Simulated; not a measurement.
# Tb3Ag3SiGa2, PBE: a self-consistent calculation at fixed positions

Program: an electronic-structure code (development build), plane waves with its own PAW datasets. The cell is a known structure type with other elements put in, at an estimated volume. It was generated, and needn't be a real material.

## Input

Lengths are in Å, energies in eV and positions fractional. Keys for the starting density, mixing and convergence are left out.

```yaml
crystal:
  lattice:
    - [7.326049, 0.0, 0.0]
    - [-3.663025, 6.344547, 0.0]
    - [0.0, 0.0, 4.479476]
  atoms:
    - { symbol: Tb, position: [0.564, 0.0, 0.5] }
    - { symbol: Tb, position: [0.436, 0.436, 0.5] }
    - { symbol: Tb, position: [0.0, 0.564, 0.5] }
    - { symbol: Ag, position: [0.244, 0.0, 0.0] }
    - { symbol: Ag, position: [0.756, 0.756, 0.0] }
    - { symbol: Ag, position: [0.0, 0.244, 0.0] }
    - { symbol: Si, position: [0.0, 0.0, 0.5] }
    - { symbol: Ga, position: [0.3333, 0.6667, 0.0] }
    - { symbol: Ga, position: [0.6667, 0.3333, 0.0] }
kpoints:
  mp_grid: { grid: [3, 3, 4], shift: [0.0, 0.0, 0.0] }
magnetization:
  spin_polarized: false
scf:
  occupations: { method: fermi_dirac, width: 0.122 }
  lower_state_search: "off"
hamiltonian:
  pseudopotentials: { kind: paw }
  xc: pbe
basis:
  ecutwfc: 420
```

## Result

- Free energy: -60793.9324 eV per cell, -6754.8814 eV per atom (its zero depends on the PAW datasets)
- Energy extrapolated to zero smearing: -60792.3077 eV per cell
- Valence electrons: 144
- k-points at the start of the run: 12
- Spin: not polarised

Electrons near each atom are the smooth valence density's integral over a sphere (radii in Å: Tb 1.40, Ag 1.40, Si 1.40, Ga 1.40). The spheres may overlap, only waves up to 11 Å⁻¹ are summed, and the values aren't ionic charges.

| Atom | Electrons |
|---|---|
| Tb 1 | 16.81 |
| Tb 2 | 16.81 |
| Tb 3 | 16.81 |
| Ag 4 | 18.02 |
| Ag 5 | 18.02 |
| Ag 6 | 18.02 |
| Si 7 | 3.04 |
| Ga 8 | 12.02 |
| Ga 9 | 12.02 |

Long-wave Fourier components of the smooth valence density, as its integral over the cell times exp(-iG·r), in electrons:

| h k l | d, Å | Re | Im |
|---|---|---|---|
| 0 1 0 | 6.345 | -4.24 | 0.00 |
| 1 0 0 | 6.345 | -4.24 | 0.00 |
| 1 -1 0 | 6.345 | -4.25 | 0.00 |
| 0 0 1 | 4.479 | 22.1 | 0.00 |
| 1 1 0 | 3.663 | -6.57 | -7.58 |
| 1 -2 0 | 3.663 | -6.57 | -7.58 |
| 2 -1 0 | 3.663 | -6.57 | 7.58 |
| 0 1 1 | 3.659 | 14.8 | 0.00 |
| 0 1 -1 | 3.659 | 14.8 | 0.00 |
| 1 0 1 | 3.659 | 14.8 | 0.00 |
| 1 0 -1 | 3.659 | 14.8 | 0.00 |
| 1 -1 1 | 3.659 | 14.8 | 0.00 |
| 1 -1 -1 | 3.659 | 14.8 | 0.00 |
| 0 2 0 | 3.172 | 7.63 | 0.00 |

This state isn't known to be the ground state.
